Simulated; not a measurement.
# Lu4Hf2, PBE: a self-consistent calculation at fixed positions

Program: an electronic-structure code (development build), plane waves with its own PAW datasets. The cell is a known structure type with other elements put in, at an estimated volume. It was generated, and needn't be a real material.

## Input

Lengths are in Å, energies in eV and positions fractional. Keys for the starting density, mixing and convergence are left out.

```yaml
crystal:
  lattice:
    - [0.0, 4.132242, 4.132242]
    - [4.132242, 0.0, 4.132242]
    - [4.132242, 4.132242, 0.0]
  atoms:
    - { symbol: Lu, position: [0.625, 0.625, 0.625] }
    - { symbol: Lu, position: [0.125, 0.625, 0.625] }
    - { symbol: Lu, position: [0.625, 0.625, 0.125] }
    - { symbol: Lu, position: [0.625, 0.125, 0.625] }
    - { symbol: Hf, position: [0.0, 0.0, 0.0] }
    - { symbol: Hf, position: [0.25, 0.25, 0.25] }
kpoints:
  mp_grid: { grid: [4, 4, 4], shift: [0.0, 0.0, 0.0] }
magnetization:
  spin_polarized: false
scf:
  occupations: { method: fermi_dirac }
  lower_state_search: "off"
hamiltonian:
  pseudopotentials: { kind: paw }
  xc: pbe
basis:
  ecutwfc: 420
```

## Result

- Free energy: -90368.7381 eV per cell, -15061.4564 eV per atom (its zero depends on the PAW datasets)
- Energy extrapolated to zero smearing: -90368.5379 eV per cell
- Valence electrons: 152
- k-points at the start of the run: 8
- Spin: not polarised

Electrons near each atom are the smooth valence density's integral over a sphere (radii in Å: Lu 1.40, Hf 1.40). The spheres may overlap, only waves up to 11 Å⁻¹ are summed, and the values aren't ionic charges.

| Atom | Electrons |
|---|---|
| Lu 1 | 23.24 |
| Lu 2 | 23.24 |
| Lu 3 | 23.24 |
| Lu 4 | 23.24 |
| Hf 5 | 23.74 |
| Hf 6 | 23.74 |

Long-wave Fourier components of the smooth valence density, as its integral over the cell times exp(-iG·r), in electrons:

| h k l | d, Å | Re | Im |
|---|---|---|---|
| 0 0 1 | 4.771 | -8.11 | 8.11 |
| 0 1 0 | 4.771 | -8.11 | 8.11 |
| 1 0 0 | 4.771 | -8.11 | 8.11 |
| 1 1 1 | 4.771 | -8.11 | -8.11 |
| 0 1 -1 | 2.922 | 34.1 | 0.00 |
| 1 0 -1 | 2.922 | 34.1 | 0.00 |
| 1 1 2 | 2.922 | 34.1 | 0.00 |
| 1 2 1 | 2.922 | 34.1 | 0.00 |
| 1 -1 0 | 2.922 | 34.1 | 0.00 |
| 2 1 1 | 2.922 | 34.1 | 0.00 |
| 0 1 2 | 2.492 | 36.4 | 36.4 |
| 0 2 1 | 2.492 | 36.4 | 36.4 |
| 1 0 2 | 2.492 | 36.4 | 36.4 |
| 1 1 -1 | 2.492 | 36.4 | -36.4 |

This state isn't known to be the ground state.
